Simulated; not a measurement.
# Te2OsSc6, r2SCAN with spin-orbit coupling: a self-consistent calculation at fixed positions

Program: an electronic-structure code (development build), plane waves with its own PAW datasets. The cell matches entry 4344168 of the Crystallography Open Database, at 1.004 times its volume per atom.

## Input

Lengths are in Å, energies in eV and positions fractional. Keys for the starting density, mixing and convergence are left out.

```yaml
crystal:
  lattice:
    - [7.636638, 0.0, 0.0]
    - [-3.818319, 6.613527, 0.0]
    - [0.0, 0.0, 3.868883]
  atoms:
    - { symbol: Te, position: [0.3333, 0.6667, 0.0] }
    - { symbol: Te, position: [0.6667, 0.3333, 0.0] }
    - { symbol: Os, position: [0.0, 0.0, 0.5] }
    - { symbol: Sc, position: [0.6126, 0.0, 0.5] }
    - { symbol: Sc, position: [0.3874, 0.3874, 0.5] }
    - { symbol: Sc, position: [0.0, 0.6126, 0.5] }
    - { symbol: Sc, position: [0.2386, 0.0, 0.0] }
    - { symbol: Sc, position: [0.7614, 0.7614, 0.0] }
    - { symbol: Sc, position: [0.0, 0.2386, 0.0] }
kpoints:
  mp_grid: { grid: [3, 3, 5], shift: [0.0, 0.0, 0.0] }
magnetization:
  noncollinear: true
  spin_orbit: true
scf:
  occupations: { method: fermi_dirac }
hamiltonian:
  pseudopotentials: { kind: paw_fr }
  xc: r2scan
basis:
  ecutwfc: 500
```

## Result

- Free energy: -38186.5125 eV per cell, -4242.9458 eV per atom (its zero depends on the PAW datasets)
- Energy extrapolated to zero smearing: -38186.3669 eV per cell
- Valence electrons: 114
- k-points at the start of the run: 12
- Spin: spinor wavefunctions, with every site's spin moment under 0.01 μB

Electrons near each atom are the smooth valence density's integral over a sphere (radii in Å: Te 1.40, Os 1.40, Sc 1.40). The spheres may overlap, only waves up to 11 Å⁻¹ are summed, and the values aren't ionic charges.

| Atom | Electrons |
|---|---|
| Te 1 | 14.32 |
| Te 2 | 14.32 |
| Os 3 | 15.02 |
| Sc 4 | 9.49 |
| Sc 5 | 9.49 |
| Sc 6 | 9.49 |
| Sc 7 | 9.69 |
| Sc 8 | 9.70 |
| Sc 9 | 9.69 |

Long-wave Fourier components of the smooth valence density, as its integral over the cell times exp(-iG·r), in electrons:

| h k l | d, Å | Re | Im |
|---|---|---|---|
| 1 0 0 | 6.614 | 6.25 | 0.00 |
| 0 1 0 | 6.614 | 6.25 | 0.00 |
| 1 -1 0 | 6.614 | 6.23 | 0.00 |
| 0 0 1 | 3.869 | 11.2 | 0.00 |
| 1 1 0 | 3.818 | 17.0 | 3.26 |
| 2 -1 0 | 3.818 | 17.0 | -3.26 |
| 1 -2 0 | 3.818 | 17.0 | 3.26 |
| 1 0 1 | 3.339 | -8.95 | 0.00 |
| 1 0 -1 | 3.339 | -8.95 | 0.00 |
| 0 1 1 | 3.339 | -8.95 | 0.00 |
| 0 1 -1 | 3.339 | -8.95 | 0.00 |
| 1 -1 1 | 3.339 | -8.96 | 0.00 |
| 1 -1 -1 | 3.339 | -8.96 | 0.00 |
| 2 0 0 | 3.307 | 1.90 | 0.00 |

This state isn't known to be the ground state.
